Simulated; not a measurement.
# Hg4Zn2Si2Se8, r2SCAN: a self-consistent calculation at fixed positions

Program: an electronic-structure code (development build), plane waves with its own PAW datasets. The cell is disordered. It was generated, and needn't be a real material.

## Input

Lengths are in Å, energies in eV and positions fractional. Keys for the starting density, mixing and convergence are left out.

```yaml
crystal:
  lattice:
    - [8.182341, -0.741819, -0.311892]
    - [-0.020185, 6.764103, 1.602143]
    - [-0.46239, -0.148976, 7.46362]
  atoms:
    - { symbol: Hg, position: [0.586812, 0.608118, 0.609037] }
    - { symbol: Hg, position: [0.548934, 0.367805, 0.315546] }
    - { symbol: Hg, position: [0.368983, 0.496999, 0.941631] }
    - { symbol: Hg, position: [0.967798, 0.675189, 0.562804] }
    - { symbol: Zn, position: [0.998022, 0.147872, 0.798389] }
    - { symbol: Zn, position: [0.830528, 0.610481, 0.919356] }
    - { symbol: Si, position: [0.16654, 0.805333, 0.957322] }
    - { symbol: Si, position: [0.36556, 0.914284, 0.554673] }
    - { symbol: Se, position: [0.067678, 0.093485, 0.43222] }
    - { symbol: Se, position: [0.249816, 0.620099, 0.33894] }
    - { symbol: Se, position: [0.320119, 0.280403, 0.641689] }
    - { symbol: Se, position: [0.664601, 0.220887, 0.867084] }
    - { symbol: Se, position: [0.727227, 0.030078, 0.539321] }
    - { symbol: Se, position: [0.905896, 0.892305, 0.156085] }
    - { symbol: Se, position: [0.911365, 0.436312, 0.28437] }
    - { symbol: Se, position: [0.304459, 0.083294, 0.167767] }
kpoints:
  mp_grid: { grid: [3, 3, 3], shift: [0.5, 0.5, 0.5] }
magnetization:
  spin_polarized: false
scf:
  occupations: { method: fermi_dirac }
  lower_state_search: "off"
hamiltonian:
  pseudopotentials: { kind: paw }
  xc: r2scan
basis:
  ecutwfc: 500
```

## Result

- Free energy: -107058.6228 eV per cell, -6691.1639 eV per atom (its zero depends on the PAW datasets)
- Energy extrapolated to zero smearing: -107058.4611 eV per cell
- Valence electrons: 240
- k-points at the start of the run: 14
- Spin: not polarised

Electrons near each atom are the smooth valence density's integral over a sphere (radii in Å: Hg 1.40, Zn 1.40, Si 1.40, Se 1.40). The spheres may overlap, only waves up to 11 Å⁻¹ are summed, and the values aren't ionic charges.

| Atom | Electrons |
|---|---|
| Hg 1 | 18.52 |
| Hg 2 | 18.48 |
| Hg 3 | 18.51 |
| Hg 4 | 18.50 |
| Zn 5 | 10.77 |
| Zn 6 | 10.84 |
| Si 7 | 2.71 |
| Si 8 | 2.71 |
| Se 9 | 14.75 |
| Se 10 | 14.76 |
| Se 11 | 14.80 |
| Se 12 | 14.70 |
| Se 13 | 14.76 |
| Se 14 | 14.74 |
| Se 15 | 14.74 |
| Se 16 | 14.78 |

Long-wave Fourier components of the smooth valence density, as its integral over the cell times exp(-iG·r), in electrons:

| h k l | d, Å | Re | Im |
|---|---|---|---|
| 1 0 0 | 8.156 | 5.74 | 5.25 |
| 0 0 1 | 7.289 | -30.8 | -6.02 |
| 0 1 0 | 6.773 | -24.1 | -17.1 |
| 1 0 -1 | 5.661 | 8.48 | 8.10 |
| 0 1 1 | 5.556 | 1.35 | -10.6 |
| 1 -1 0 | 5.431 | 38.0 | -21.7 |
| 1 0 1 | 5.234 | -22.5 | -17.0 |
| 1 1 0 | 5.014 | 21.6 | 26.6 |
| 1 -1 -1 | 4.888 | 13.1 | -18.5 |
| 0 1 -1 | 4.524 | -2.60 | -2.58 |
| 1 1 1 | 4.343 | 3.71 | -2.80 |
| 2 0 0 | 4.078 | 5.42 | 24.2 |
| 1 -1 1 | 3.965 | -20.9 | 8.09 |
| 1 1 -1 | 3.948 | 7.46 | 8.15 |

This state isn't known to be the ground state.
